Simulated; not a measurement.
# SbZnAg2, PBE: a self-consistent calculation at fixed positions

Program: an electronic-structure code (development build), plane waves with its own PAW datasets. The cell is a known structure type with other elements put in, then strained and with its atoms displaced. It was generated, and needn't be a real material.

## Input

Lengths are in Å, energies in eV and positions fractional. Keys for the starting density, mixing and convergence are left out.

```yaml
crystal:
  lattice:
    - [0.004024, 3.420251, 3.423763]
    - [3.450161, -0.021549, 3.449335]
    - [3.421764, 3.417427, 0.006847]
  atoms:
    - { symbol: Sb, position: [0.954095, 0.992722, 0.070306] }
    - { symbol: Zn, position: [0.490574, 0.516188, 0.484148] }
    - { symbol: Ag, position: [0.220876, 0.266713, 0.280736] }
    - { symbol: Ag, position: [0.755683, 0.740828, 0.73643] }
kpoints:
  mp_grid: { grid: [5, 5, 5], shift: [0.5, 0.5, 0.5] }
magnetization:
  spin_polarized: false
scf:
  occupations: { method: fermi_dirac }
  lower_state_search: "off"
hamiltonian:
  pseudopotentials: { kind: paw }
  xc: pbe
basis:
  ecutwfc: 420
```

## Result

- Free energy: -24983.8937 eV per cell, -6245.9734 eV per atom (its zero depends on the PAW datasets)
- Energy extrapolated to zero smearing: -24983.8662 eV per cell
- Valence electrons: 65
- k-points at the start of the run: 63
- Spin: not polarised

Electrons near each atom are the smooth valence density's integral over a sphere (radii in Å: Sb 1.40, Zn 1.40, Ag 1.40). The spheres may overlap, only waves up to 11 Å⁻¹ are summed, and the values aren't ionic charges.

| Atom | Electrons |
|---|---|
| Sb 1 | 13.09 |
| Zn 2 | 11.03 |
| Ag 3 | 18.00 |
| Ag 4 | 18.03 |

Long-wave Fourier components of the smooth valence density, as its integral over the cell times exp(-iG·r), in electrons:

| h k l | d, Å | Re | Im |
|---|---|---|---|
| 0 1 0 | 3.992 | -1.19 | 1.52 |
| 1 1 1 | 3.959 | 4.43 | -1.71 |
| 1 0 0 | 3.953 | 3.97 | 2.71 |
| 0 0 1 | 3.949 | -3.93 | -5.31 |
| 0 1 1 | 3.434 | -8.74 | -1.74 |
| 1 1 0 | 3.433 | -9.23 | 1.48 |
| 1 0 1 | 3.429 | -8.93 | -0.62 |
| 1 2 1 | 2.439 | 35.4 | -1.35 |
| 1 -1 0 | 2.435 | 34.9 | 4.93 |
| 0 1 -1 | 2.433 | 34.7 | 2.51 |
| 2 1 1 | 2.420 | 35.3 | 3.60 |
| 1 1 2 | 2.418 | 33.6 | -3.75 |
| 1 0 -1 | 2.416 | 32.8 | 7.04 |
| 0 2 1 | 2.081 | 4.44 | -1.96 |

This state isn't known to be the ground state.
